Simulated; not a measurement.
# Ba2WP6Fe, HSE06: a self-consistent calculation at fixed positions

Program: an electronic-structure code (development build), plane waves with its own PAW datasets. The cell is a known structure type with other elements put in, then strained and with its atoms displaced. It was generated, and needn't be a real material.

## Input

Lengths are in Å, energies in eV and positions fractional. Keys for the starting density, mixing and convergence are left out.

```yaml
crystal:
  lattice:
    - [-0.002232, 4.544683, 4.540951]
    - [4.553459, -0.016512, 4.555231]
    - [4.548704, 4.554209, -0.011757]
  atoms:
    - { symbol: Ba, position: [0.242157, 0.249358, 0.259798] }
    - { symbol: Ba, position: [0.752231, 0.75077, 0.755406] }
    - { symbol: W, position: [0.998283, 0.993764, 0.998194] }
    - { symbol: P, position: [0.75982, 0.225612, 0.230536] }
    - { symbol: P, position: [0.237648, 0.767379, 0.224805] }
    - { symbol: P, position: [0.22939, 0.772662, 0.765645] }
    - { symbol: P, position: [0.771379, 0.239005, 0.768086] }
    - { symbol: P, position: [0.235412, 0.215713, 0.775817] }
    - { symbol: P, position: [0.76226, 0.769418, 0.233573] }
    - { symbol: Fe, position: [0.495309, 0.506947, 0.492969] }
kpoints:
  mp_grid: { grid: [2, 2, 2], shift: [0, 0, 0] }
magnetization:
  spin_polarized: false
scf:
  occupations: { method: fermi_dirac }
hamiltonian:
  pseudopotentials: { kind: paw }
  xc: hse06
total_charge: 1
basis:
  ecutwfc: 420
```

## Result

The hybrid ran on the mesh above. Its free energy and density were then corrected to a 4×4×4 mesh, by adding the change that a PBE run showed between the two meshes.

- Free energy: -31315.6362 eV per cell, -3131.5636 eV per atom (its zero depends on the PAW datasets)
- Valence electrons: 79
- k-points at the start of the run: 8
- Spin: not polarised

Electrons near each atom are the smooth valence density's integral over a sphere (radii in Å: Ba 1.40, W 1.40, P 1.39, Fe 1.40). The spheres may overlap, only waves up to 11 Å⁻¹ are summed, and the values aren't ionic charges.

| Atom | Electrons |
|---|---|
| Ba 1 | 7.40 |
| Ba 2 | 7.40 |
| W 3 | 14.28 |
| P 4 | 4.81 |
| P 5 | 4.83 |
| P 6 | 4.94 |
| P 7 | 4.88 |
| P 8 | 4.86 |
| P 9 | 4.88 |
| Fe 10 | 15.66 |

Long-wave Fourier components of the smooth valence density, as its integral over the cell times exp(-iG·r), in electrons:

| h k l | d, Å | Re | Im |
|---|---|---|---|
| 0 1 0 | 5.273 | -0.03 | 1.13 |
| 0 0 1 | 5.266 | -0.46 | -0.49 |
| 1 0 0 | 5.251 | -0.51 | -0.28 |
| 1 1 1 | 5.247 | -0.22 | 0.33 |
| 1 0 1 | 4.558 | 18.6 | 1.80 |
| 1 1 0 | 4.554 | 18.7 | -0.26 |
| 0 1 1 | 4.552 | 18.7 | 1.16 |
| 0 1 -1 | 3.231 | 23.8 | -0.62 |
| 1 -1 0 | 3.223 | 23.7 | 0.55 |
| 1 2 1 | 3.220 | 23.8 | -0.28 |
| 1 0 -1 | 3.219 | 23.7 | -0.12 |
| 1 1 2 | 3.218 | 23.7 | 0.62 |
| 2 1 1 | 3.212 | 23.6 | 1.62 |
| 1 -1 1 | 2.753 | -4.00 | -1.44 |

This state isn't known to be the ground state.
